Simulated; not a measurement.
# O2La2S, PBE: a self-consistent calculation at fixed positions

Program: an electronic-structure code (development build), plane waves with its own PAW datasets. The cell is strained, with displaced atoms. It was generated, and needn't be a real material.

## Input

Lengths are in Å, energies in eV and positions fractional. Keys for the starting density, mixing and convergence are left out.

```yaml
crystal:
  lattice:
    - [4.110129, 0.001207, -0.001233]
    - [-2.054019, 3.564862, 0.001577]
    - [-0.002113, 0.0019, 7.04533]
  atoms:
    - { symbol: O, position: [0.719774, 0.381599, 0.638467] }
    - { symbol: O, position: [0.329781, 0.656496, 0.342318] }
    - { symbol: La, position: [0.671404, 0.344462, 0.258999] }
    - { symbol: La, position: [0.351379, 0.667458, 0.719139] }
    - { symbol: S, position: [0.988732, 0.022815, 0.978954] }
kpoints:
  mp_grid: { grid: [5, 5, 3], shift: [0.5, 0.5, 0.5] }
magnetization:
  spin_polarized: false
scf:
  occupations: { method: fermi_dirac }
  lower_state_search: "off"
hamiltonian:
  pseudopotentials: { kind: paw }
  xc: pbe
basis:
  ecutwfc: 420
```

## Result

- Free energy: -14547.6376 eV per cell, -2909.5275 eV per atom (its zero depends on the PAW datasets)
- Energy extrapolated to zero smearing: -14547.6376 eV per cell
- Valence electrons: 40
- k-points at the start of the run: 38
- Spin: not polarised

Electrons near each atom are the smooth valence density's integral over a sphere (radii in Å: O 0.95, La 1.40, S 1.32). The spheres may overlap, only waves up to 11 Å⁻¹ are summed, and the values aren't ionic charges.

| Atom | Electrons |
|---|---|
| O 1 | 5.64 |
| O 2 | 5.63 |
| La 3 | 8.17 |
| La 4 | 8.22 |
| S 5 | 5.40 |

Long-wave Fourier components of the smooth valence density, as the integral over the cell of the density times exp(-iG·r), in electrons:

| h k l | d, Å | Re | Im |
|---|---|---|---|
| 0 0 1 | 7.045 | -3.84 | 0.15 |
| 0 1 0 | 3.566 | -8.61 | 0.51 |
| 1 0 0 | 3.562 | -5.50 | 1.18 |
| 1 -1 0 | 3.560 | -6.15 | 1.10 |
| 0 0 2 | 3.523 | -9.37 | -0.82 |
| 0 1 1 | 3.182 | 5.61 | -0.82 |
| 0 1 -1 | 3.181 | 8.90 | -1.31 |
| 1 0 -1 | 3.179 | 5.15 | -1.19 |
| 1 -1 -1 | 3.179 | 7.59 | -0.24 |
| 1 0 1 | 3.178 | 5.74 | 1.07 |
| 1 -1 1 | 3.176 | 4.85 | 1.00 |
| 0 1 2 | 2.507 | 1.61 | 0.61 |
| 0 1 -2 | 2.505 | 10.3 | -2.74 |
| 1 -1 -2 | 2.505 | 10.5 | -1.49 |

This state isn't known to be the ground state.
